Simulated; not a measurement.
# Cs2Cl6Re, PBE: a self-consistent calculation at fixed positions

Program: an electronic-structure code (development build), plane waves with its own PAW datasets. The cell matches entry 1539495 of the Crystallography Open Database, at 0.998 times its volume per atom.

## Input

Lengths are in Å, energies in eV and positions fractional. Keys for the starting density, mixing and convergence are left out.

```yaml
crystal:
  lattice:
    - [0.0, 5.124617, 5.124617]
    - [5.124617, 0.0, 5.124617]
    - [5.124617, 5.124617, 0.0]
  atoms:
    - { symbol: Cs, position: [0.25, 0.25, 0.25] }
    - { symbol: Cs, position: [0.75, 0.75, 0.75] }
    - { symbol: Cl, position: [0.7698, 0.2302, 0.2302] }
    - { symbol: Cl, position: [0.2302, 0.7698, 0.2302] }
    - { symbol: Cl, position: [0.2302, 0.7698, 0.7698] }
    - { symbol: Cl, position: [0.7698, 0.2302, 0.7698] }
    - { symbol: Cl, position: [0.2302, 0.2302, 0.7698] }
    - { symbol: Cl, position: [0.7698, 0.7698, 0.2302] }
    - { symbol: Re, position: [0.0, 0.0, 0.0] }
kpoints:
  mp_grid: { grid: [3, 3, 3], shift: [0.0, 0.0, 0.0] }
magnetization:
  spin_polarized: true
  magnetic_field: -105.09
scf:
  occupations: { method: cold, width: 0.1344 }
hamiltonian:
  pseudopotentials: { kind: paw }
  xc: pbe
basis:
  ecutwfc: 420
```

## Result

- Free energy: -28698.7170 eV per cell, -3188.7463 eV per atom (its zero depends on the PAW datasets)
- Energy extrapolated to zero smearing: -28698.7170 eV per cell
- Valence electrons: 75
- k-points at the start of the run: 4
- Spin: collinear
- Total spin moment of the cell: about -3.0 μB

Electrons near each atom are the smooth valence density's integral over a sphere (radii in Å: Cs 1.40, Cl 1.28, Re 1.40). The spheres may overlap, only waves up to 11 Å⁻¹ are summed, and the values aren't ionic charges. The spin moments are the program's own, from other spheres that don't overlap.

| Atom | Electrons | Spin moment, μB |
|---|---|---|
| Cs 1 | 6.69 | -0.01 |
| Cs 2 | 6.69 | -0.01 |
| Cl 3 | 6.27 | -0.06 |
| Cl 4 | 6.27 | -0.06 |
| Cl 5 | 6.27 | -0.06 |
| Cl 6 | 6.27 | -0.06 |
| Cl 7 | 6.27 | -0.06 |
| Cl 8 | 6.27 | -0.06 |
| Re 9 | 13.61 | -1.74 |

Long-wave Fourier components of the smooth valence density, as its integral over the cell times exp(-iG·r), in electrons:

| h k l | d, Å | Re | Im |
|---|---|---|---|
| 0 0 1 | 5.917 | 16.8 | 0.00 |
| 0 1 0 | 5.917 | 16.8 | 0.00 |
| 1 0 0 | 5.917 | 16.8 | 0.00 |
| 1 1 1 | 5.917 | 16.8 | 0.00 |
| 0 1 1 | 5.125 | 11.4 | 0.00 |
| 1 0 1 | 5.125 | 11.4 | 0.00 |
| 1 1 0 | 5.125 | 11.4 | 0.00 |
| 0 1 -1 | 3.624 | 9.52 | 0.00 |
| 1 0 -1 | 3.624 | 9.52 | 0.00 |
| 1 1 2 | 3.624 | 9.52 | 0.00 |
| 1 2 1 | 3.624 | 9.52 | 0.00 |
| 1 -1 0 | 3.624 | 9.52 | 0.00 |
| 2 1 1 | 3.624 | 9.52 | 0.00 |
| 0 1 2 | 3.090 | 7.46 | 0.00 |

This state isn't known to be the ground state.
